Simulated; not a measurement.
# Si2NaOs2K2P2Mn2, r2SCAN: a self-consistent calculation at fixed positions

Program: an electronic-structure code (development build), plane waves with its own PAW datasets. The cell is a stack of two films. It was generated, and needn't be a real material.

## Input

Lengths are in Å, energies in eV and positions fractional. Keys for the starting density, mixing and convergence are left out.

```yaml
crystal:
  lattice:
    - [4.093032, 0.005363, -0.044497]
    - [-0.005363, -4.141416, 0.003557]
    - [-0.145014, -0.01159, 13.220222]
  atoms:
    - { symbol: Si, position: [0.448242, 0.301138, 0.035292], spin: 0.0 }
    - { symbol: Si, position: [0.900122, 0.825544, 0.222867], spin: 0.0 }
    - { symbol: Na, position: [0.428344, 0.32204, 0.30261], spin: 0.0 }
    - { symbol: Os, position: [0.454576, 0.874151, 0.123818], spin: 2.0 }
    - { symbol: Os, position: [0.927591, 0.344307, 0.127173], spin: 2.0 }
    - { symbol: K, position: [0.321575, 0.680225, 0.699956], spin: 0.0 }
    - { symbol: K, position: [0.808501, 0.201827, 0.513184], spin: 0.0 }
    - { symbol: P, position: [0.306995, 0.687541, 0.408677], spin: 0.0 }
    - { symbol: P, position: [0.805344, 0.0998, 0.789011], spin: 0.0 }
    - { symbol: Mn, position: [0.826431, 0.673671, 0.909761], spin: -4.5 }
    - { symbol: Mn, position: [0.324896, 0.160697, 0.899093], spin: -4.5 }
kpoints:
  mp_grid: { grid: [5, 4, 2], shift: [0.5, 0.5, 0.5] }
magnetization:
  spin_polarized: true
scf:
  occupations: { method: gaussian, width: 0.0374 }
hamiltonian:
  pseudopotentials: { kind: paw }
  xc: r2scan
basis:
  ecutwfc: 500
```

## Result

- Free energy: -37970.6165 eV per cell, -3451.8742 eV per atom (its zero depends on the PAW datasets)
- Energy extrapolated to zero smearing: -37970.6151 eV per cell
- Valence electrons: 107
- k-points at the start of the run: 20
- Spin: collinear
- Total spin moment of the cell: about -0.6 μB

Electrons near each atom are the smooth valence density's integral over a sphere (radii in Å: Si 1.40, Na 1.40, Os 1.40, K 1.40, P 1.39, Mn 1.40). The spheres may overlap, only waves up to 11 Å⁻¹ are summed, and the values aren't ionic charges. The spin moments are the program's own, from other spheres that don't overlap.

| Atom | Electrons | Spin moment, μB |
|---|---|---|
| Si 1 | 4.97 | -0.03 |
| Si 2 | 3.80 | 0.00 |
| Na 3 | 8.73 | -0.01 |
| Os 4 | 15.20 | 0.17 |
| Os 5 | 15.07 | 0.22 |
| K 6 | 7.92 | 0.01 |
| K 7 | 7.87 | -0.01 |
| P 8 | 4.30 | -0.26 |
| P 9 | 4.62 | 0.01 |
| Mn 10 | 13.99 | -3.91 |
| Mn 11 | 14.61 | 2.98 |

Long-wave Fourier components of the smooth valence density, as its integral over the cell times exp(-iG·r), in electrons:

| h k l | d, Å | Re | Im |
|---|---|---|---|
| 0 0 1 | 13.218 | 33.4 | -7.39 |
| 0 0 2 | 6.609 | 2.50 | -0.03 |
| 0 0 3 | 4.406 | -18.8 | 3.51 |
| 0 1 0 | 4.141 | 0.13 | -7.14 |
| 1 0 0 | 4.092 | -8.26 | -0.81 |
| 0 1 1 | 3.954 | -4.70 | 4.58 |
| 0 1 -1 | 3.950 | 10.4 | -0.73 |
| 1 0 -1 | 3.934 | -0.76 | -3.31 |
| 1 0 1 | 3.885 | 0.46 | 5.47 |
| 1 0 -2 | 3.514 | 2.48 | 11.0 |
| 0 1 2 | 3.512 | 6.01 | -4.58 |
| 0 1 -2 | 3.507 | -0.62 | -2.03 |
| 1 0 2 | 3.446 | 8.77 | 5.98 |
| 0 0 4 | 3.304 | -25.4 | 11.3 |

This state isn't known to be the ground state.
